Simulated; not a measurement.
# C2H4Cl2FBr, Hartree-Fock: a self-consistent calculation at fixed positions

Program: an electronic-structure code (development build), plane waves with its own PAW datasets. The cell is a crystal's, with a point defect. It was generated, and needn't be a real material.

## Input

Lengths are in Å, energies in eV and positions fractional. Keys for the starting density, mixing and convergence are left out.

```yaml
crystal:
  lattice:
    - [7.029857, 0.291474, 0.100485]
    - [0.178638, 4.23473, -0.121762]
    - [-1.558489, -0.207564, 5.036256]
  atoms:
    - { symbol: C, position: [0.193422, 0.852059, 0.352863] }
    - { symbol: C, position: [0.808816, 0.363729, 0.644885] }
    - { symbol: H, position: [0.152724, 0.615345, 0.2872] }
    - { symbol: H, position: [0.846162, 0.106986, 0.703776] }
    - { symbol: H, position: [0.263795, 0.887567, 0.568153] }
    - { symbol: H, position: [0.735134, 0.395704, 0.427194] }
    - { symbol: Cl, position: [0.370851, 0.998958, 0.172677] }
    - { symbol: Cl, position: [0.631934, 0.485944, 0.820467] }
    - { symbol: F, position: [0.01377, 0.052834, 0.269082] }
    - { symbol: Br, position: [0.985124, 0.545567, 0.741123] }
kpoints:
  mp_grid: { grid: [2, 3, 2], shift: [0, 0, 0] }
magnetization:
  spin_polarized: false
scf:
  occupations: { method: fermi_dirac }
hamiltonian:
  pseudopotentials: { kind: paw }
  xc: hf
basis:
  ecutwfc: 420
```

## Result

The hybrid ran on the mesh above. Its free energy and density were then corrected to a 3×4×4 mesh, by adding the change that a PBE run showed between the two meshes.

- Free energy: -6221.8404 eV per cell, -622.1840 eV per atom (its zero depends on the PAW datasets)
- Valence electrons: 40
- k-points at the start of the run: 8
- Spin: not polarised

Electrons near each atom are the smooth valence density's integral over a sphere (radii in Å: C 1.06, H 0.66, Cl 1.28, F 0.96, Br 1.40). The spheres may overlap, only waves up to 11 Å⁻¹ are summed, and the values aren't ionic charges.

| Atom | Electrons |
|---|---|
| C 1 | 4.31 |
| C 2 | 4.97 |
| H 3 | 0.92 |
| H 4 | 0.84 |
| H 5 | 0.87 |
| H 6 | 0.84 |
| Cl 7 | 6.24 |
| Cl 8 | 6.42 |
| F 9 | 6.86 |
| Br 10 | 7.19 |

Long-wave Fourier components of the smooth valence density, as its integral over the cell times exp(-iG·r), in electrons:

| h k l | d, Å | Re | Im |
|---|---|---|---|
| 1 0 0 | 6.735 | 7.45 | 0.14 |
| 0 0 1 | 5.051 | -1.91 | -1.19 |
| 1 0 -1 | 4.721 | 7.38 | 1.25 |
| 0 1 0 | 4.218 | 1.38 | -1.12 |
| 1 1 0 | 3.682 | 7.26 | -11.0 |
| 1 0 1 | 3.590 | -15.5 | -2.25 |
| 1 -1 0 | 3.477 | -3.42 | -9.19 |
| 2 0 0 | 3.368 | 3.00 | -0.20 |
| 0 1 -1 | 3.335 | -1.28 | 16.7 |
| 1 1 -1 | 3.312 | -2.21 | 4.03 |
| 2 0 -1 | 3.251 | 0.68 | 2.48 |
| 0 1 1 | 3.149 | 0.82 | -15.6 |
| 1 -1 -1 | 3.002 | 0.96 | 3.81 |
| 1 -1 1 | 2.744 | 3.35 | -3.97 |

This state isn't known to be the ground state.
